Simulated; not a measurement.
# C2H4Cl2F2, PBE: a self-consistent calculation at fixed positions

Program: an electronic-structure code (development build), plane waves with its own PAW datasets. The cell is strained, with displaced atoms. It was generated, and needn't be a real material.

## Input

Lengths are in Å, energies in eV and positions fractional. Keys for the starting density, mixing and convergence are left out.

```yaml
crystal:
  lattice:
    - [6.635975, -0.026467, -0.020752]
    - [-0.016221, 4.211769, 0.015493]
    - [-1.552638, 0.023949, 4.994814]
  atoms:
    - { symbol: C, position: [0.201904, 0.853921, 0.345539] }
    - { symbol: C, position: [0.809808, 0.36721, 0.645333] }
    - { symbol: H, position: [0.147592, 0.588467, 0.302672] }
    - { symbol: H, position: [0.852839, 0.108405, 0.703814] }
    - { symbol: H, position: [0.269144, 0.900016, 0.571586] }
    - { symbol: H, position: [0.725954, 0.390772, 0.413695] }
    - { symbol: Cl, position: [0.369005, 0.996884, 0.164127] }
    - { symbol: Cl, position: [0.638256, 0.49266, 0.839076] }
    - { symbol: F, position: [0.02116, 0.031912, 0.2741] }
    - { symbol: F, position: [0.989513, 0.542647, 0.729628] }
kpoints:
  mp_grid: { grid: [3, 4, 4], shift: [0.0, 0.0, 0.0] }
magnetization:
  spin_polarized: false
scf:
  occupations: { method: fermi_dirac }
  lower_state_search: "off"
hamiltonian:
  pseudopotentials: { kind: paw }
  xc: pbe
basis:
  ecutwfc: 420
```

## Result

- Free energy: -4341.2338 eV per cell, -434.1234 eV per atom (its zero depends on the PAW datasets)
- Energy extrapolated to zero smearing: -4341.2338 eV per cell
- Valence electrons: 40
- k-points at the start of the run: 26
- Spin: not polarised

Electrons near each atom are the smooth valence density's integral over a sphere (radii in Å: C 1.06, H 0.66, Cl 1.28, F 0.96). The spheres may overlap, only waves up to 11 Å⁻¹ are summed, and the values aren't ionic charges.

| Atom | Electrons |
|---|---|
| C 1 | 4.63 |
| C 2 | 4.61 |
| H 3 | 0.78 |
| H 4 | 0.82 |
| H 5 | 0.81 |
| H 6 | 0.78 |
| Cl 7 | 6.36 |
| Cl 8 | 6.30 |
| F 9 | 6.83 |
| F 10 | 6.84 |

Long-wave Fourier components of the smooth valence density, as its integral over the cell times exp(-iG·r), in electrons:

| h k l | d, Å | Re | Im |
|---|---|---|---|
| 1 0 0 | 6.331 | 8.30 | -0.34 |
| 0 0 1 | 4.990 | -1.77 | -0.19 |
| 1 0 -1 | 4.656 | 6.37 | -0.17 |
| 0 1 0 | 4.212 | -0.10 | 0.33 |
| 1 -1 0 | 3.515 | -5.44 | -10.8 |
| 1 1 0 | 3.498 | 4.92 | -10.1 |
| 1 0 1 | 3.448 | -15.9 | 0.49 |
| 0 1 1 | 3.230 | 0.90 | -18.2 |
| 0 1 -1 | 3.207 | -1.02 | 17.9 |
| 2 0 0 | 3.165 | 4.60 | -0.45 |
| 1 -1 -1 | 3.140 | 1.76 | 6.00 |
| 2 0 -1 | 3.131 | 0.70 | -0.24 |
| 1 1 -1 | 3.107 | -1.32 | 6.25 |
| 1 1 1 | 2.671 | -3.92 | -6.67 |

This state isn't known to be the ground state.
